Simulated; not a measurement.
# IrCl2Se4, a composed functional: a self-consistent calculation at fixed positions

Program: an electronic-structure code (development build), plane waves with its own PAW datasets. The cell is a known structure type with other elements put in, at an estimated volume. It was generated, and needn't be a real material.

## Input

Lengths are in Å, energies in eV and positions fractional. Keys for the starting density, mixing and convergence are left out.

```yaml
crystal:
  lattice:
    - [0.0, 3.636654, 0.0]
    - [3.249393, -1.818327, 0.0]
    - [0.319903, 0.0, -12.216745]
  atoms:
    - { symbol: Ir, position: [0.0, 0.0, 0.0] }
    - { symbol: Cl, position: [0.9543, 0.9086, 0.7408] }
    - { symbol: Cl, position: [0.0457, 0.0914, 0.2592] }
    - { symbol: Se, position: [0.3355, 0.671, 0.6375] }
    - { symbol: Se, position: [0.6645, 0.329, 0.3625] }
    - { symbol: Se, position: [0.338, 0.676, 0.1108] }
    - { symbol: Se, position: [0.662, 0.324, 0.8892] }
kpoints:
  mp_grid: { grid: [6, 6, 2], shift: [0.0, 0.0, 0.0] }
magnetization:
  spin_polarized: false
scf:
  occupations: { method: fermi_dirac }
  lower_state_search: "off"
hamiltonian:
  pseudopotentials: { kind: paw }
  xc: { exchange: { b88: 0.54, rpbe: 0.46 }, correlation: pbe }
basis:
  ecutwfc: 420
```

## Result

- Free energy: -36035.4029 eV per cell, -5147.9147 eV per atom (its zero depends on the PAW datasets)
- Energy extrapolated to zero smearing: -36035.3110 eV per cell
- Valence electrons: 95
- k-points at the start of the run: 26
- Spin: not polarised

Electrons near each atom are the smooth valence density's integral over a sphere (radii in Å: Ir 1.40, Cl 1.28, Se 1.40). The spheres may overlap, only waves up to 11 Å⁻¹ are summed, and the values aren't ionic charges.

| Atom | Electrons |
|---|---|
| Ir 1 | 16.11 |
| Cl 2 | 6.27 |
| Cl 3 | 6.27 |
| Se 4 | 14.85 |
| Se 5 | 14.85 |
| Se 6 | 15.15 |
| Se 7 | 15.15 |

Long-wave Fourier components of the smooth valence density, as its integral over the cell times exp(-iG·r), in electrons:

| h k l | d, Å | Re | Im |
|---|---|---|---|
| 0 0 1 | 12.217 | 19.3 | 0.00 |
| 0 0 2 | 6.108 | 3.85 | 0.00 |
| 0 0 3 | 4.072 | 23.2 | 0.00 |
| 0 1 0 | 3.248 | -3.80 | 0.00 |
| 1 0 0 | 3.173 | -5.80 | 0.00 |
| 1 -1 0 | 3.173 | -5.80 | 0.00 |
| 0 1 1 | 3.160 | 3.26 | 0.00 |
| 0 1 -1 | 3.119 | 14.9 | 0.00 |
| 1 0 1 | 3.081 | 8.70 | 0.00 |
| 1 -1 -1 | 3.081 | 8.70 | 0.00 |
| 1 0 -1 | 3.062 | 7.91 | 0.00 |
| 1 -1 1 | 3.062 | 7.91 | 0.00 |
| 0 0 4 | 3.054 | -24.2 | 0.00 |
| 0 1 2 | 2.900 | 41.4 | 0.00 |

This state isn't known to be the ground state.
